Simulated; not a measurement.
# Os4Th2, a composed functional: a self-consistent calculation at fixed positions

Program: an electronic-structure code (development build), plane waves with its own PAW datasets. The cell is a crystal's, with a point defect. It was generated, and needn't be a real material.

## Input

Lengths are in Å, energies in eV and positions fractional. Keys for the starting density, mixing and convergence are left out.

```yaml
crystal:
  lattice:
    - [0.065974, 3.883306, 3.943291]
    - [3.961569, 0.029897, 3.979368]
    - [3.893546, 3.85136, 0.097921]
  atoms:
    - { symbol: Os, position: [0.611528, 0.643989, 0.640273] }
    - { symbol: Th, position: [0.129857, 0.60865, 0.618949] }
    - { symbol: Os, position: [0.626875, 0.631712, 0.1233] }
    - { symbol: Os, position: [0.631112, 0.131821, 0.639148] }
    - { symbol: Os, position: [0.980991, 0.003543, 0.994007] }
    - { symbol: Th, position: [0.275926, 0.270009, 0.219861] }
kpoints:
  mp_grid: { grid: [2, 2, 2], shift: [0, 0, 0] }
magnetization:
  spin_polarized: false
scf:
  occupations: { method: gaussian, width: 0.0321 }
hamiltonian:
  pseudopotentials: { kind: paw }
  xc:
    exchange: pbe
    correlation: pbe
    exx: { coeff: 0.456, omega: 0.292 }
basis:
  ecutwfc: 420
```

## Result

The hybrid ran on the mesh above. Its free energy and density were then corrected to a 4×4×4 mesh, by adding the change that a PBE run showed between the two meshes.

- Free energy: -72020.3825 eV per cell, -12003.3971 eV per atom (its zero depends on the PAW datasets)
- Valence electrons: 88
- k-points at the start of the run: 8
- Spin: not polarised

Electrons near each atom are the smooth valence density's integral over a sphere (radii in Å: Os 1.40, Th 1.40). The spheres may overlap, only waves up to 11 Å⁻¹ are summed, and the values aren't ionic charges.

| Atom | Electrons |
|---|---|
| Os 1 | 14.98 |
| Th 2 | 9.07 |
| Os 3 | 15.06 |
| Os 4 | 15.01 |
| Os 5 | 14.48 |
| Th 6 | 8.60 |

Long-wave Fourier components of the smooth valence density, as its integral over the cell times exp(-iG·r), in electrons:

| h k l | d, Å | Re | Im |
|---|---|---|---|
| 1 1 1 | 4.561 | -0.94 | -4.87 |
| 0 1 0 | 4.514 | -1.71 | 6.98 |
| 1 0 0 | 4.460 | -10.5 | 15.2 |
| 0 0 1 | 4.412 | 1.54 | 8.74 |
| 1 1 0 | 3.910 | 5.16 | -2.53 |
| 0 1 1 | 3.893 | 5.74 | 5.35 |
| 1 0 1 | 3.852 | 3.76 | -3.65 |
| 1 2 1 | 2.807 | 6.70 | 4.16 |
| 2 1 1 | 2.766 | 16.1 | -0.76 |
| 1 -1 0 | 2.739 | 16.1 | 3.27 |
| 1 1 2 | 2.737 | 5.79 | 2.18 |
| 0 1 -1 | 2.723 | 5.83 | -1.36 |
| 1 0 -1 | 2.713 | 15.7 | 1.85 |
| 2 2 1 | 2.387 | 10.6 | -7.64 |

This state isn't known to be the ground state.
